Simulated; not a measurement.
# CuZn, PBE: a self-consistent calculation at fixed positions

Program: an electronic-structure code (development build), plane waves with its own PAW datasets. The cell matches entry 9008814 of the Crystallography Open Database, at 1.007 times its volume per atom.

## Input

Lengths are in Å, energies in eV and positions fractional. Keys for the starting density, mixing and convergence are left out.

```yaml
crystal:
  lattice:
    - [2.951925, 0.0, 0.0]
    - [0.0, 2.951925, 0.0]
    - [0.0, 0.0, 2.951925]
  atoms:
    - { symbol: Cu, position: [0.0, 0.0, 0.0] }
    - { symbol: Zn, position: [0.5, 0.5, 0.5] }
kpoints:
  mp_grid: { grid: [6, 6, 6], shift: [0.0, 0.0, 0.0] }
magnetization:
  spin_polarized: false
scf:
  occupations: { method: fermi_dirac }
  lower_state_search: "off"
hamiltonian:
  pseudopotentials: { kind: paw }
  xc: pbe
basis:
  ecutwfc: 420
```

## Result

- Free energy: -9944.3202 eV per cell, -4972.1601 eV per atom (its zero depends on the PAW datasets)
- Energy extrapolated to zero smearing: -9944.3030 eV per cell
- Valence electrons: 31
- k-points at the start of the run: 20
- Spin: not polarised

Electrons near each atom are the smooth valence density's integral over a sphere (radii in Å: Cu 1.40, Zn 1.40). The spheres may overlap, only waves up to 11 Å⁻¹ are summed, and the values aren't ionic charges.

| Atom | Electrons |
|---|---|
| Cu 1 | 18.83 |
| Zn 2 | 11.68 |

Long-wave Fourier components of the smooth valence density, as its integral over the cell times exp(-iG·r), in electrons:

| h k l | d, Å | Re | Im |
|---|---|---|---|
| 0 0 1 | 2.952 | 6.10 | 0.00 |
| 0 1 0 | 2.952 | 6.10 | 0.00 |
| 1 0 0 | 2.952 | 6.10 | 0.00 |
| 0 1 1 | 2.087 | 18.3 | 0.00 |
| 0 1 -1 | 2.087 | 18.3 | 0.00 |
| 1 0 1 | 2.087 | 18.3 | 0.00 |
| 1 0 -1 | 2.087 | 18.3 | 0.00 |
| 1 1 0 | 2.087 | 18.3 | 0.00 |
| 1 -1 0 | 2.087 | 18.3 | 0.00 |
| 1 1 1 | 1.704 | 4.35 | 0.00 |
| 1 1 -1 | 1.704 | 4.35 | 0.00 |
| 1 -1 1 | 1.704 | 4.35 | 0.00 |
| 1 -1 -1 | 1.704 | 4.35 | 0.00 |
| 0 0 2 | 1.476 | 13.2 | 0.00 |

This state isn't known to be the ground state.
